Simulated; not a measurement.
# F6KCrCs2, r2SCAN +U: a self-consistent calculation at fixed positions

Program: an electronic-structure code (development build), plane waves with its own PAW datasets. The cell is a known structure type with other elements put in, then strained and with its atoms displaced. It was generated, and needn't be a real material.

## Input

Lengths are in Å, energies in eV and positions fractional. Keys for the starting density, mixing and convergence are left out.

```yaml
crystal:
  lattice:
    - [-0.212939, 4.564221, 4.526486]
    - [4.400341, -0.097686, 4.411233]
    - [4.304623, 4.35325, -0.001968]
  atoms:
    - { symbol: F, position: [0.782843, 0.204366, 0.233963] }
    - { symbol: F, position: [0.215487, 0.785906, 0.213685] }
    - { symbol: F, position: [0.215792, 0.778023, 0.778889] }
    - { symbol: F, position: [0.784931, 0.207909, 0.781295] }
    - { symbol: F, position: [0.210904, 0.199125, 0.808066] }
    - { symbol: F, position: [0.790398, 0.77666, 0.233797] }
    - { symbol: K, position: [0.506064, 0.503723, 0.500378] }
    - { symbol: Cr, position: [0.993243, 0.001106, 0.013838], spin: 3.0 }
    - { symbol: Cs, position: [0.251785, 0.252567, 0.238099] }
    - { symbol: Cs, position: [0.73404, 0.759667, 0.756835] }
kpoints:
  mp_grid: { grid: [4, 4, 4], shift: [0.0, 0.5, 0.0] }
magnetization:
  spin_polarized: true
scf:
  occupations: { method: fermi_dirac }
hamiltonian:
  pseudopotentials: { kind: paw }
  xc: r2scan
  hubbard:
    projectors: all-electron-ortho-atomic
    sites:
      - { species: Cr, l: d, u_eff: 6.94 }
      - { species: F, l: p, u_eff: 0.0 }
    v: [{ species: [Cr, F], l: [d, p], v: 0.3, r_cut: 2.234 }]
basis:
  ecutwfc: 500
```

## Result

- Free energy: -21166.5785 eV per cell, -2116.6578 eV per atom (its zero depends on the PAW datasets)
- Energy extrapolated to zero smearing: -21166.5785 eV per cell
- Valence electrons: 83
- k-points at the start of the run: 32
- Spin: collinear
- Total spin moment of the cell: about 3.0 μB

Electrons near each atom are the smooth valence density's integral over a sphere (radii in Å: F 0.96, K 1.40, Cr 1.40, Cs 1.40). The spheres may overlap, only waves up to 11 Å⁻¹ are summed, and the values aren't ionic charges. The spin moments are the program's own, from other spheres that don't overlap.

| Atom | Electrons | Spin moment, μB |
|---|---|---|
| F 1 | 6.77 | 0.00 |
| F 2 | 6.77 | 0.00 |
| F 3 | 6.74 | -0.01 |
| F 4 | 6.75 | 0.00 |
| F 5 | 6.78 | 0.01 |
| F 6 | 6.77 | 0.00 |
| K 7 | 7.91 | 0.00 |
| Cr 8 | 14.06 | 2.40 |
| Cs 9 | 6.70 | 0.00 |
| Cs 10 | 6.70 | 0.00 |

Long-wave Fourier components of the smooth valence density, as its integral over the cell times exp(-iG·r), in electrons:

| h k l | d, Å | Re | Im |
|---|---|---|---|
| 1 0 0 | 5.378 | 12.8 | 0.71 |
| 0 1 0 | 5.197 | 14.2 | 0.58 |
| 0 0 1 | 5.052 | 12.8 | -1.37 |
| 1 1 1 | 5.048 | 12.1 | -0.19 |
| 1 0 1 | 4.499 | 21.0 | -3.77 |
| 1 1 0 | 4.468 | 21.5 | 0.10 |
| 0 1 1 | 4.450 | 20.8 | -1.40 |
| 1 -1 0 | 3.277 | 12.7 | 0.79 |
| 2 1 1 | 3.209 | 12.5 | 0.38 |
| 1 0 -1 | 3.193 | 12.0 | -0.74 |
| 0 1 -1 | 3.133 | 12.3 | -0.75 |
| 1 2 1 | 3.114 | 11.9 | -1.45 |
| 1 1 2 | 3.061 | 10.4 | -3.81 |
| 2 0 1 | 2.786 | 3.53 | -0.19 |

This state isn't known to be the ground state.
